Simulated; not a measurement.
# O6F2K6C2, PBE: a self-consistent calculation at fixed positions

Program: an electronic-structure code (development build), plane waves with its own PAW datasets. The cell is strained, with displaced atoms. It was generated, and needn't be a real material.

## Input

Lengths are in Å, energies in eV and positions fractional. Keys for the starting density, mixing and convergence are left out.

```yaml
crystal:
  lattice:
    - [3.416266, 1.882508, 5.248809]
    - [-4.021603, 1.935195, 5.639078]
    - [-0.257041, -4.303925, 5.634504]
  atoms:
    - { symbol: O, position: [0.923742, 0.754057, 0.573089] }
    - { symbol: O, position: [0.57833, 0.92075, 0.747038] }
    - { symbol: O, position: [0.75072, 0.577252, 0.920623] }
    - { symbol: O, position: [0.075115, 0.249714, 0.42169] }
    - { symbol: O, position: [0.42462, 0.07341, 0.24861] }
    - { symbol: O, position: [0.246515, 0.423371, 0.077425] }
    - { symbol: F, position: [0.002479, 0.002302, 0.997975] }
    - { symbol: F, position: [0.502542, 0.498166, 0.499048] }
    - { symbol: K, position: [0.315564, 0.752559, 0.180939] }
    - { symbol: K, position: [0.189822, 0.314373, 0.749896] }
    - { symbol: K, position: [0.751013, 0.188196, 0.310798] }
    - { symbol: K, position: [0.685001, 0.248396, 0.81627] }
    - { symbol: K, position: [0.815971, 0.683107, 0.252146] }
    - { symbol: K, position: [0.251639, 0.815672, 0.683406] }
    - { symbol: C, position: [0.753037, 0.749188, 0.750917] }
    - { symbol: C, position: [0.252593, 0.250351, 0.250308] }
kpoints:
  mp_grid: { grid: [3, 3, 3], shift: [0.0, 0.5, 0.5] }
magnetization:
  spin_polarized: false
scf:
  occupations: { method: fermi_dirac }
  lower_state_search: "off"
hamiltonian:
  pseudopotentials: { kind: paw }
  xc: pbe
basis:
  ecutwfc: 420
```

## Result

- Free energy: -14760.8435 eV per cell, -922.5527 eV per atom (its zero depends on the PAW datasets)
- Energy extrapolated to zero smearing: -14760.8435 eV per cell
- Valence electrons: 112
- k-points at the start of the run: 14
- Spin: not polarised

Electrons near each atom are the smooth valence density's integral over a sphere (radii in Å: O 0.95, F 0.96, K 1.40, C 1.06). The spheres may overlap, only waves up to 11 Å⁻¹ are summed, and the values aren't ionic charges.

| Atom | Electrons |
|---|---|
| O 1 | 6.01 |
| O 2 | 5.96 |
| O 3 | 6.02 |
| O 4 | 6.01 |
| O 5 | 5.93 |
| O 6 | 5.99 |
| F 7 | 6.72 |
| F 8 | 6.72 |
| K 9 | 7.90 |
| K 10 | 7.90 |
| K 11 | 7.87 |
| K 12 | 7.89 |
| K 13 | 7.90 |
| K 14 | 7.87 |
| C 15 | 6.31 |
| C 16 | 6.18 |

Long-wave Fourier components of the smooth valence density, as the integral over the cell of the density times exp(-iG·r), in electrons:

| h k l | d, Å | Re | Im |
|---|---|---|---|
| 0 1 0 | 6.099 | 0.21 | -0.08 |
| 0 0 1 | 5.925 | 0.10 | -0.11 |
| 1 0 0 | 5.664 | -0.03 | 0.04 |
| 1 1 1 | 5.477 | -0.25 | -0.14 |
| 0 1 1 | 5.322 | -2.60 | -0.12 |
| 1 0 1 | 4.916 | -2.32 | -0.57 |
| 1 1 0 | 4.811 | -2.41 | -0.40 |
| 1 -1 0 | 3.703 | 6.67 | -0.25 |
| 0 1 -1 | 3.641 | 6.92 | -0.46 |
| 1 0 -1 | 3.582 | 6.57 | -0.06 |
| 1 2 1 | 3.556 | 26.6 | 0.26 |
| 1 1 2 | 3.526 | 26.6 | -0.10 |
| 2 1 1 | 3.267 | 25.2 | 0.09 |
| 0 2 1 | 3.229 | -7.26 | -0.76 |

This state isn't known to be the ground state.
